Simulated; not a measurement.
# S8Ga2Nd4Cu2, a composed functional: a self-consistent calculation at fixed positions

Program: an electronic-structure code (development build), plane waves with its own PAW datasets. The cell is a known structure type with other elements put in, then strained and with its atoms displaced. It was generated, and needn't be a real material.

## Input

Lengths are in Å, energies in eV and positions fractional. Keys for the starting density, mixing and convergence are left out.

```yaml
crystal:
  lattice:
    - [3.901065, -0.009863, -0.012024]
    - [1.967414, -6.826449, -0.105466]
    - [0.041193, -0.199051, -13.456127]
  atoms:
    - { symbol: S, position: [0.970296, 0.995825, 0.999657] }
    - { symbol: S, position: [0.993587, 0.998367, 0.4862] }
    - { symbol: Ga, position: [0.140048, 0.78055, 0.746066] }
    - { symbol: Ga, position: [0.868416, 0.204074, 0.258895] }
    - { symbol: Nd, position: [0.370427, 0.246078, 0.9391] }
    - { symbol: Nd, position: [0.647909, 0.736769, 0.444354] }
    - { symbol: Nd, position: [0.607236, 0.731984, 0.065996] }
    - { symbol: Nd, position: [0.378292, 0.269032, 0.563175] }
    - { symbol: S, position: [0.294318, 0.486094, 0.388651] }
    - { symbol: S, position: [0.78563, 0.522713, 0.88383] }
    - { symbol: S, position: [0.749601, 0.538107, 0.614669] }
    - { symbol: S, position: [0.265289, 0.485407, 0.107405] }
    - { symbol: S, position: [0.382639, 0.152073, 0.750648] }
    - { symbol: S, position: [0.593584, 0.852173, 0.254531] }
    - { symbol: Cu, position: [0.842002, 0.321738, 0.732908] }
    - { symbol: Cu, position: [0.150714, 0.668228, 0.255166] }
kpoints:
  mp_grid: { grid: [5, 3, 2], shift: [0.5, 0.0, 0.0] }
magnetization:
  spin_polarized: false
scf:
  occupations: { method: fermi_dirac, width: 0.0958 }
  lower_state_search: "off"
hamiltonian:
  pseudopotentials: { kind: paw }
  xc: { exchange: rpbe, correlation: lyp }
basis:
  ecutwfc: 420
```

## Result

- Free energy: -57444.4660 eV per cell, -3590.2791 eV per atom (its zero depends on the PAW datasets)
- Energy extrapolated to zero smearing: -57443.4942 eV per cell
- Valence electrons: 168
- k-points at the start of the run: 16
- Spin: not polarised

Electrons near each atom are the smooth valence density's integral over a sphere (radii in Å: S 1.32, Ga 1.40, Nd 1.40, Cu 1.40). The spheres may overlap, only waves up to 11 Å⁻¹ are summed, and the values aren't ionic charges.

| Atom | Electrons |
|---|---|
| S 1 | 5.50 |
| S 2 | 5.45 |
| Ga 3 | 11.51 |
| Ga 4 | 11.50 |
| Nd 5 | 11.64 |
| Nd 6 | 11.70 |
| Nd 7 | 11.67 |
| Nd 8 | 11.62 |
| S 9 | 5.58 |
| S 10 | 5.42 |
| S 11 | 5.60 |
| S 12 | 5.52 |
| S 13 | 5.63 |
| S 14 | 5.55 |
| Cu 15 | 19.04 |
| Cu 16 | 18.95 |

Long-wave Fourier components of the smooth valence density, as its integral over the cell times exp(-iG·r), in electrons:

| h k l | d, Å | Re | Im |
|---|---|---|---|
| 0 0 1 | 13.452 | -3.94 | -0.04 |
| 0 1 0 | 6.819 | -18.4 | 0.91 |
| 0 0 2 | 6.726 | -22.1 | -1.89 |
| 0 1 1 | 6.156 | 33.8 | 0.31 |
| 0 1 -1 | 6.012 | -29.8 | 1.03 |
| 0 1 2 | 4.860 | 7.52 | 3.77 |
| 0 1 -2 | 4.720 | 10.6 | -3.02 |
| 0 0 3 | 4.484 | 8.77 | -0.70 |
| 0 1 3 | 3.798 | 13.4 | -5.34 |
| 1 1 0 | 3.755 | 9.61 | 1.67 |
| 1 0 0 | 3.746 | 9.00 | 0.59 |
| 0 1 -3 | 3.697 | -16.1 | -5.48 |
| 1 1 1 | 3.630 | 14.4 | -1.54 |
| 1 0 -1 | 3.611 | 5.27 | -2.96 |

This state isn't known to be the ground state.
